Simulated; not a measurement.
# Zn4C4N8B, r2SCAN: a self-consistent calculation at fixed positions

Program: an electronic-structure code (development build), plane waves with its own PAW datasets. The cell is a crystal's, with a point defect. It was generated, and needn't be a real material.

## Input

Lengths are in Å, energies in eV and positions fractional. Keys for the starting density, mixing and convergence are left out.

```yaml
crystal:
  lattice:
    - [-0.003119, -0.051438, 5.606277]
    - [4.452881, -4.666205, 2.842292]
    - [4.393586, 4.60379, -2.847347]
  atoms:
    - { symbol: Zn, position: [0.374225, 0.72305, 0.212483] }
    - { symbol: Zn, position: [0.913992, 0.194404, 0.29239] }
    - { symbol: Zn, position: [0.875648, 0.302305, 0.801001] }
    - { symbol: Zn, position: [0.842692, 0.804926, 0.70197] }
    - { symbol: C, position: [0.406578, 0.684211, 0.800152] }
    - { symbol: C, position: [0.897797, 0.823704, 0.323651] }
    - { symbol: C, position: [0.333482, 0.310923, 0.198525] }
    - { symbol: C, position: [0.365899, 0.174242, 0.676652] }
    - { symbol: "N", position: [0.231099, 0.760804, 0.879236] }
    - { symbol: "N", position: [0.026262, 0.894674, 0.276721] }
    - { symbol: "N", position: [0.081365, 0.263722, 0.112622] }
    - { symbol: "N", position: [0.630039, 0.124568, 0.731068] }
    - { symbol: "N", position: [0.51823, 0.381988, 0.242842] }
    - { symbol: "N", position: [0.738894, 0.777545, 0.392432] }
    - { symbol: "N", position: [0.627138, 0.634936, 0.758065] }
    - { symbol: "N", position: [0.108329, 0.234104, 0.621431] }
    - { symbol: B, position: [0.154624, 0.492414, 0.532743] }
kpoints:
  mp_grid: { grid: [4, 3, 3], shift: [0.0, 0.0, 0.0] }
magnetization:
  spin_polarized: false
scf:
  occupations: { method: fermi_dirac }
  lower_state_search: "off"
hamiltonian:
  pseudopotentials: { kind: paw }
  xc: r2scan
basis:
  ecutwfc: 500
```

## Result

- Free energy: -17537.3963 eV per cell, -1031.6115 eV per atom (its zero depends on the PAW datasets)
- Energy extrapolated to zero smearing: -17537.3082 eV per cell
- Valence electrons: 107
- k-points at the start of the run: 19
- Spin: not polarised

Electrons near each atom are the smooth valence density's integral over a sphere (radii in Å: Zn 1.40, C 1.06, N 1.02, B 1.15). The spheres may overlap, only waves up to 11 Å⁻¹ are summed, and the values aren't ionic charges.

| Atom | Electrons |
|---|---|
| Zn 1 | 11.28 |
| Zn 2 | 11.64 |
| Zn 3 | 11.43 |
| Zn 4 | 11.62 |
| C 5 | 5.14 |
| C 6 | 4.99 |
| C 7 | 4.61 |
| C 8 | 5.07 |
| N 9 | 5.42 |
| N 10 | 5.46 |
| N 11 | 4.97 |
| N 12 | 5.24 |
| N 13 | 5.32 |
| N 14 | 5.16 |
| N 15 | 5.20 |
| N 16 | 5.36 |
| B 17 | 2.12 |

Long-wave Fourier components of the smooth valence density, as its integral over the cell times exp(-iG·r), in electrons:

| h k l | d, Å | Re | Im |
|---|---|---|---|
| 0 1 0 | 6.427 | 1.62 | 0.20 |
| 0 0 1 | 6.338 | -4.31 | 0.76 |
| 1 1 -1 | 4.829 | 12.4 | 7.84 |
| 1 0 0 | 4.751 | 13.1 | 8.34 |
| 1 0 -1 | 4.738 | 8.49 | -9.45 |
| 1 1 0 | 4.732 | 12.7 | -8.99 |
| 0 1 -1 | 4.608 | -4.62 | 0.33 |
| 0 1 1 | 4.423 | -5.93 | -3.00 |
| 1 2 -1 | 3.340 | 12.3 | 22.5 |
| 1 1 -2 | 3.317 | -21.9 | -9.79 |
| 1 -1 0 | 3.290 | 6.87 | 18.5 |
| 1 2 0 | 3.272 | -16.1 | 9.32 |
| 1 0 1 | 3.264 | -16.8 | -6.86 |
| 1 0 -2 | 3.252 | 10.1 | -17.9 |

This state isn't known to be the ground state.
